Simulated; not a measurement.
# Cl2Ru4, PBE: a self-consistent calculation at fixed positions

Program: an electronic-structure code (development build), plane waves with its own PAW datasets. The cell is a known structure type with other elements put in, then strained and with its atoms displaced. It was generated, and needn't be a real material.

## Input

Lengths are in Å, energies in eV and positions fractional. Keys for the starting density, mixing and convergence are left out.

```yaml
crystal:
  lattice:
    - [0.073523, 3.728357, 3.78991]
    - [3.731397, 0.046338, 3.817094]
    - [3.747148, 3.771292, 0.030588]
  atoms:
    - { symbol: Cl, position: [0.010521, 0.982507, 0.97225] }
    - { symbol: Cl, position: [0.234898, 0.288945, 0.247866] }
    - { symbol: Ru, position: [0.622873, 0.614938, 0.6466], spin: 2, spin_axis: [1.0, 0.0, 0.0] }
    - { symbol: Ru, position: [0.113567, 0.622694, 0.615832], spin: 2, spin_axis: [-0.5, 0.86602, 0.0] }
    - { symbol: Ru, position: [0.63125, 0.664794, 0.086161], spin: 2, spin_axis: [-0.49999, -0.86603, 0.0] }
    - { symbol: Ru, position: [0.619145, 0.148591, 0.60702], spin: 2, spin_axis: [1.0, 1.0e-05, 0.0] }
kpoints:
  mp_grid: { grid: [4, 4, 4], shift: [0.5, 0.0, 0.5] }
magnetization:
  noncollinear: true
  spin_orbit: false
scf:
  occupations: { method: methfessel_paxton, width: 0.1136 }
hamiltonian:
  pseudopotentials: { kind: paw }
  xc: pbe
basis:
  ecutwfc: 420
```

## Result

- Free energy: -25666.0493 eV per cell, -4277.6749 eV per atom (its zero depends on the PAW datasets)
- Energy extrapolated to zero smearing: -25666.0492 eV per cell
- Valence electrons: 78
- k-points at the start of the run: 32
- Spin: spinor wavefunctions
- Total spin moment of the cell: about (4.2, 0.1, 0.0) μB

Electrons near each atom are the smooth valence density's integral over a sphere (radii in Å: Cl 1.28, Ru 1.40). The spheres may overlap, only waves up to 11 Å⁻¹ are summed, and the values aren't ionic charges. The spin moments are the program's own, under a smooth weight round each atom that overlaps its neighbours', so an atom can show some of a neighbour's spin and they needn't add up to the total.

| Atom | Electrons | Spin moment (x, y, z), μB |
|---|---|---|
| Cl 1 | 6.10 | 0.06, 0.00, 0.00 |
| Cl 2 | 6.10 | 0.06, 0.00, 0.00 |
| Ru 3 | 15.02 | 0.99, 0.02, 0.00 |
| Ru 4 | 15.09 | 0.79, 0.01, 0.00 |
| Ru 5 | 15.06 | 0.90, 0.02, 0.00 |
| Ru 6 | 15.05 | 0.66, 0.01, 0.00 |

Long-wave Fourier components of the smooth valence density, as its integral over the cell times exp(-iG·r), in electrons:

| h k l | d, Å | Re | Im |
|---|---|---|---|
| 1 1 1 | 4.375 | -10.5 | -12.8 |
| 0 0 1 | 4.328 | -10.7 | 15.2 |
| 0 1 0 | 4.302 | -13.2 | 13.1 |
| 1 0 0 | 4.261 | -11.4 | 12.6 |
| 1 1 0 | 3.788 | -2.09 | 1.25 |
| 1 0 1 | 3.726 | -3.49 | -0.12 |
| 0 1 1 | 3.701 | 0.38 | 2.25 |
| 1 2 1 | 2.668 | 5.11 | 0.01 |
| 1 1 2 | 2.658 | 5.72 | 3.32 |
| 2 1 1 | 2.657 | 5.99 | -1.49 |
| 0 1 -1 | 2.655 | 6.77 | 6.69 |
| 1 0 -1 | 2.627 | 5.85 | 2.46 |
| 1 -1 0 | 2.595 | 5.34 | -0.30 |
| 2 2 1 | 2.291 | 13.9 | -9.23 |

This state isn't known to be the ground state.
